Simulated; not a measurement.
# Sn2ZnNa6, PBE: a self-consistent calculation at fixed positions

Program: an electronic-structure code (development build), plane waves with its own PAW datasets. The cell is strained, with displaced atoms. It was generated, and needn't be a real material.

## Input

Lengths are in Å, energies in eV and positions fractional. Keys for the starting density, mixing and convergence are left out.

```yaml
crystal:
  lattice:
    - [-0.038909, 5.46731, 0.001544]
    - [4.981034, -2.769473, 0.003142]
    - [1.280679, -0.0119, -9.14155]
  atoms:
    - { symbol: Sn, position: [0.159867, 0.314983, 0.752323] }
    - { symbol: Sn, position: [0.795992, 0.714398, 0.227861] }
    - { symbol: Zn, position: [0.018721, 0.002088, 0.994683] }
    - { symbol: Na, position: [0.43566, 0.91883, 0.740415] }
    - { symbol: Na, position: [0.515849, 0.028705, 0.299365] }
    - { symbol: Na, position: [0.325922, 0.610277, 0.061127] }
    - { symbol: Na, position: [0.665323, 0.362252, 0.910789] }
    - { symbol: Na, position: [0.201204, 0.342917, 0.396256] }
    - { symbol: Na, position: [0.791271, 0.660727, 0.572581] }
kpoints:
  mp_grid: { grid: [4, 4, 2], shift: [0.5, 0.5, 0.0] }
magnetization:
  spin_polarized: false
scf:
  occupations: { method: fermi_dirac }
  lower_state_search: "off"
hamiltonian:
  pseudopotentials: { kind: paw }
  xc: pbe
basis:
  ecutwfc: 420
```

## Result

- Free energy: -24286.8686 eV per cell, -2698.5410 eV per atom (its zero depends on the PAW datasets)
- Energy extrapolated to zero smearing: -24286.8488 eV per cell
- Valence electrons: 94
- k-points at the start of the run: 16
- Spin: not polarised

Electrons near each atom are the smooth valence density's integral over a sphere (radii in Å: Sn 1.40, Zn 1.40, Na 1.40). The spheres may overlap, only waves up to 11 Å⁻¹ are summed, and the values aren't ionic charges.

| Atom | Electrons |
|---|---|
| Sn 1 | 12.31 |
| Sn 2 | 12.34 |
| Zn 3 | 11.27 |
| Na 4 | 8.30 |
| Na 5 | 8.27 |
| Na 6 | 8.33 |
| Na 7 | 8.31 |
| Na 8 | 8.25 |
| Na 9 | 8.24 |

Long-wave Fourier components of the smooth valence density, as its integral over the cell times exp(-iG·r), in electrons:

| h k l | d, Å | Re | Im |
|---|---|---|---|
| 0 0 1 | 9.143 | 11.1 | 0.82 |
| 0 1 0 | 4.914 | -1.73 | 2.04 |
| 1 -1 0 | 4.806 | 16.8 | 3.49 |
| 1 0 0 | 4.749 | 1.43 | -2.27 |
| 0 1 1 | 4.601 | 18.2 | -1.53 |
| 0 0 2 | 4.571 | -9.79 | 4.38 |
| 1 -1 -1 | 4.379 | 4.84 | 4.12 |
| 1 0 1 | 4.333 | 12.3 | 0.51 |
| 1 -1 1 | 4.140 | -0.65 | -4.79 |
| 1 0 -1 | 4.105 | -5.88 | -3.39 |
| 0 1 -1 | 4.099 | -8.65 | 1.88 |
| 0 1 2 | 3.604 | 16.2 | 3.54 |
| 1 -1 -2 | 3.431 | 10.4 | 1.08 |
| 1 0 2 | 3.408 | 15.4 | -2.61 |

This state isn't known to be the ground state.
